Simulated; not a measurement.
# Mn2Nb2F12, a composed functional: a self-consistent calculation at fixed positions

Program: an electronic-structure code (development build), plane waves with its own PAW datasets. The cell is a slab in vacuum. It was generated, and needn't be a real material.

## Input

Lengths are in Å, energies in eV and positions fractional. Keys for the starting density, mixing and convergence are left out.

```yaml
crystal:
  lattice:
    - [5.430644, 0.0, 0.0]
    - [-2.702198, 4.692942, 0.0]
    - [0.0, 0.0, 25.66290356]
  atoms:
    - { symbol: Mn, position: [0.254679, 0.81084, 0.47687265] }
    - { symbol: Mn, position: [0.885118, 0.118824, 0.66878261] }
    - { symbol: Nb, position: [0.866455, 0.109379, 0.38398916] }
    - { symbol: Nb, position: [0.554346, 0.483009, 0.56979466] }
    - { symbol: F, position: [0.154639, 0.43726, 0.42742062] }
    - { symbol: F, position: [0.845558, 0.78737, 0.60555339] }
    - { symbol: F, position: [0.553123, 0.046278, 0.43019164] }
    - { symbol: F, position: [0.204653, 0.392332, 0.6096547] }
    - { symbol: F, position: [0.941759, 0.868589, 0.42546627] }
    - { symbol: F, position: [0.61126, 0.179135, 0.61266798] }
    - { symbol: F, position: [0.654685, 0.870759, 0.33454484] }
    - { symbol: F, position: [0.303228, 0.167322, 0.52311622] }
    - { symbol: F, position: [0.146975, 0.115924, 0.33121739] }
    - { symbol: F, position: [0.872284, 0.520427, 0.52261372] }
    - { symbol: F, position: [0.801335, 0.339177, 0.3443457] }
    - { symbol: F, position: [0.461745, 0.70626, 0.51523547] }
kpoints:
  mp_grid: { grid: [4, 4, 1], shift: [0.5, 0.0, 0.0] }
magnetization:
  spin_polarized: false
scf:
  occupations: { method: methfessel_paxton, width: 0.0145 }
  lower_state_search: "off"
hamiltonian:
  pseudopotentials: { kind: paw }
  xc: { exchange: r2scan, correlation: pbe }
efield:
  axis: 3
  dipole_correction: true
  amplitude: 0.116
basis:
  ecutwfc: 500
```

## Result

- Free energy: -26651.9158 eV per cell, -1665.7447 eV per atom (its zero depends on the PAW datasets)
- Energy extrapolated to zero smearing: -26651.9154 eV per cell
- Valence electrons: 140
- k-points at the start of the run: 8
- Spin: not polarised

Electrons near each atom are the smooth valence density's integral over a sphere (radii in Å: Mn 1.40, Nb 1.40, F 0.96). The spheres may overlap, only waves up to 11 Å⁻¹ are summed, and the values aren't ionic charges.

| Atom | Electrons |
|---|---|
| Mn 1 | 14.65 |
| Mn 2 | 13.83 |
| Nb 3 | 12.58 |
| Nb 4 | 11.63 |
| F 5 | 6.76 |
| F 6 | 6.80 |
| F 7 | 6.83 |
| F 8 | 6.75 |
| F 9 | 6.81 |
| F 10 | 6.72 |
| F 11 | 6.82 |
| F 12 | 6.77 |
| F 13 | 6.70 |
| F 14 | 6.74 |
| F 15 | 6.82 |
| F 16 | 6.81 |

Long-wave Fourier components of the smooth valence density, as the integral over the cell of the density times exp(-iG·r), in electrons:

| h k l | d, Å | Re | Im |
|---|---|---|---|
| 0 0 1 | 25.663 | -110 | -3.55 |
| 0 0 2 | 12.832 | 42.8 | 3.63 |
| 0 0 3 | 8.554 | 11.9 | -0.09 |
| 0 0 4 | 6.416 | -24.4 | -3.20 |
| 0 0 5 | 5.133 | 5.17 | 1.91 |
| 1 0 0 | 4.706 | 9.01 | 11.3 |
| 1 -1 0 | 4.695 | 1.00 | 17.9 |
| 0 1 0 | 4.693 | 16.4 | -10.7 |
| 1 0 1 | 4.629 | -4.74 | -5.16 |
| 1 0 -1 | 4.629 | 0.89 | 1.31 |
| 1 -1 1 | 4.618 | 2.96 | -0.65 |
| 1 -1 -1 | 4.618 | 0.91 | -13.9 |
| 0 1 1 | 4.616 | -3.05 | -7.69 |
| 0 1 -1 | 4.616 | -11.6 | 11.0 |

This state isn't known to be the ground state. Spin polarisation was switched off, and a magnetic state may lie much lower.
